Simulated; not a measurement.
# Mo2As4, LDA: a self-consistent calculation at fixed positions

Program: an electronic-structure code (development build), plane waves with its own PAW datasets. The cell is strained, with displaced atoms. It was generated, and needn't be a real material.

## Input

Lengths are in Å, energies in eV and positions fractional. Keys for the starting density, mixing and convergence are left out.

```yaml
crystal:
  lattice:
    - [0.003503, 3.120981, 0.005934]
    - [4.679238, -1.555679, 0.065764]
    - [-0.875228, 1.547597, -6.73707]
  atoms:
    - { symbol: Mo, position: [0.903474, 0.389956, 0.708074] }
    - { symbol: Mo, position: [0.1137, 0.584658, 0.283363] }
    - { symbol: As, position: [0.168881, 0.269513, 0.953113] }
    - { symbol: As, position: [0.83116, 0.757127, 0.030686] }
    - { symbol: As, position: [0.546856, 0.813932, 0.603281] }
    - { symbol: As, position: [0.393843, 0.199255, 0.37282] }
kpoints:
  mp_grid: { grid: [6, 4, 3], shift: [0.5, 0.5, 0.0] }
magnetization:
  spin_polarized: false
scf:
  occupations: { method: cold, width: 0.048 }
  lower_state_search: "off"
hamiltonian:
  pseudopotentials: { kind: paw }
  xc: lda
basis:
  ecutwfc: 420
```

## Result

- Free energy: -28781.2744 eV per cell, -4796.8791 eV per atom (its zero depends on the PAW datasets)
- Energy extrapolated to zero smearing: -28781.2743 eV per cell
- Valence electrons: 88
- k-points at the start of the run: 36
- Spin: not polarised

Electrons near each atom are the smooth valence density's integral over a sphere (radii in Å: Mo 1.40, As 1.40). The spheres may overlap, only waves up to 11 Å⁻¹ are summed, and the values aren't ionic charges.

| Atom | Electrons |
|---|---|
| Mo 1 | 13.00 |
| Mo 2 | 12.95 |
| As 3 | 14.59 |
| As 4 | 14.35 |
| As 5 | 14.19 |
| As 6 | 14.27 |

Long-wave Fourier components of the smooth valence density, as its integral over the cell times exp(-iG·r), in electrons:

| h k l | d, Å | Re | Im |
|---|---|---|---|
| 0 0 1 | 6.726 | 0.32 | -0.33 |
| 0 1 0 | 4.633 | -9.76 | -1.71 |
| 0 1 -1 | 4.100 | -5.53 | -0.48 |
| 0 1 1 | 3.583 | -1.62 | 0.63 |
| 0 0 2 | 3.363 | 6.10 | 1.53 |
| 0 1 -2 | 2.929 | -12.0 | 5.58 |
| 1 0 0 | 2.920 | 4.36 | -3.90 |
| 1 -1 1 | 2.913 | 3.81 | -3.00 |
| 1 -1 0 | 2.862 | 4.28 | 3.92 |
| 1 0 1 | 2.861 | 8.58 | 2.82 |
| 0 1 2 | 2.553 | 31.0 | 2.83 |
| 1 0 -1 | 2.528 | 27.0 | 1.24 |
| 1 -1 2 | 2.518 | 36.1 | 7.29 |
| 1 -1 -1 | 2.421 | 28.1 | 1.67 |

This state isn't known to be the ground state.
